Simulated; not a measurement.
# Ni4Sb4S4, a composed functional: a self-consistent calculation at fixed positions

Program: an electronic-structure code (development build), plane waves with its own PAW datasets. The cell is a slab in vacuum. It was generated, and needn't be a real material.

## Input

Lengths are in Å, energies in eV and positions fractional. Keys for the starting density, mixing and convergence are left out.

```yaml
crystal:
  lattice:
    - [5.700168, 0.0, 0.0]
    - [0.039269, -5.735336, 0.0]
    - [0.0, 0.0, 16.866738]
  atoms:
    - { symbol: Ni, position: [0.017997, 0.996526, 0.067517], spin: 2.0 }
    - { symbol: Ni, position: [0.499886, 0.449795, 0.077469], spin: 2.0 }
    - { symbol: Ni, position: [0.500624, 0.027215, 0.259033], spin: 2.0 }
    - { symbol: Ni, position: [0.992689, 0.560482, 0.250588], spin: 2.0 }
    - { symbol: Sb, position: [0.395185, 0.88257, 0.121761] }
    - { symbol: Sb, position: [0.090677, 0.331937, 0.039051] }
    - { symbol: Sb, position: [0.890714, 0.10561, 0.205956] }
    - { symbol: Sb, position: [0.601366, 0.615148, 0.302009] }
    - { symbol: S, position: [0.3805, 0.435973, 0.214012] }
    - { symbol: S, position: [0.054314, 0.898527, 0.297075] }
    - { symbol: S, position: [0.891119, 0.608423, 0.118326] }
    - { symbol: S, position: [0.593352, 0.164883, 0.054122] }
kpoints:
  mp_grid: { grid: [3, 3, 1], shift: [0.0, 0.0, 0.0] }
magnetization:
  spin_polarized: true
scf:
  occupations: { method: fermi_dirac }
hamiltonian:
  pseudopotentials: { kind: paw }
  xc: { exchange: { b88: 0.33, rpw86: 0.67 }, correlation: lyp }
basis:
  ecutwfc: 420
```

## Result

- Free energy: -53178.4690 eV per cell, -4431.5391 eV per atom (its zero depends on the PAW datasets)
- Energy extrapolated to zero smearing: -53178.3782 eV per cell
- Valence electrons: 156
- k-points at the start of the run: 5
- Spin: collinear, with every site's spin moment under 0.01 μB

Electrons near each atom are the smooth valence density's integral over a sphere (radii in Å: Ni 1.38, Sb 1.40, S 1.32). The spheres may overlap, only waves up to 11 Å⁻¹ are summed, and the values aren't ionic charges.

| Atom | Electrons |
|---|---|
| Ni 1 | 18.26 |
| Ni 2 | 18.48 |
| Ni 3 | 17.64 |
| Ni 4 | 17.96 |
| Sb 5 | 13.36 |
| Sb 6 | 13.59 |
| Sb 7 | 13.46 |
| Sb 8 | 13.34 |
| S 9 | 5.62 |
| S 10 | 5.66 |
| S 11 | 5.52 |
| S 12 | 6.35 |

Long-wave Fourier components of the smooth valence density, as its integral over the cell times exp(-iG·r), in electrons:

| h k l | d, Å | Re | Im |
|---|---|---|---|
| 0 0 1 | 16.867 | 64.4 | -110 |
| 0 0 2 | 8.433 | -27.9 | -52.3 |
| 0 1 0 | 5.735 | 3.57 | -3.50 |
| 1 0 0 | 5.700 | 0.85 | 0.72 |
| 0 0 3 | 5.622 | 12.1 | -2.85 |
| 0 1 1 | 5.430 | 10.3 | -19.6 |
| 0 1 -1 | 5.430 | -2.01 | -12.5 |
| 1 0 1 | 5.400 | 12.9 | -6.16 |
| 1 0 -1 | 5.400 | 0.98 | -12.9 |
| 0 1 2 | 4.742 | -13.1 | -26.1 |
| 0 1 -2 | 4.742 | 8.58 | -9.50 |
| 1 0 2 | 4.723 | -1.72 | -17.5 |
| 1 0 -2 | 4.723 | 14.6 | -10.2 |
| 0 0 4 | 4.217 | 26.7 | -49.3 |

This state isn't known to be the ground state.
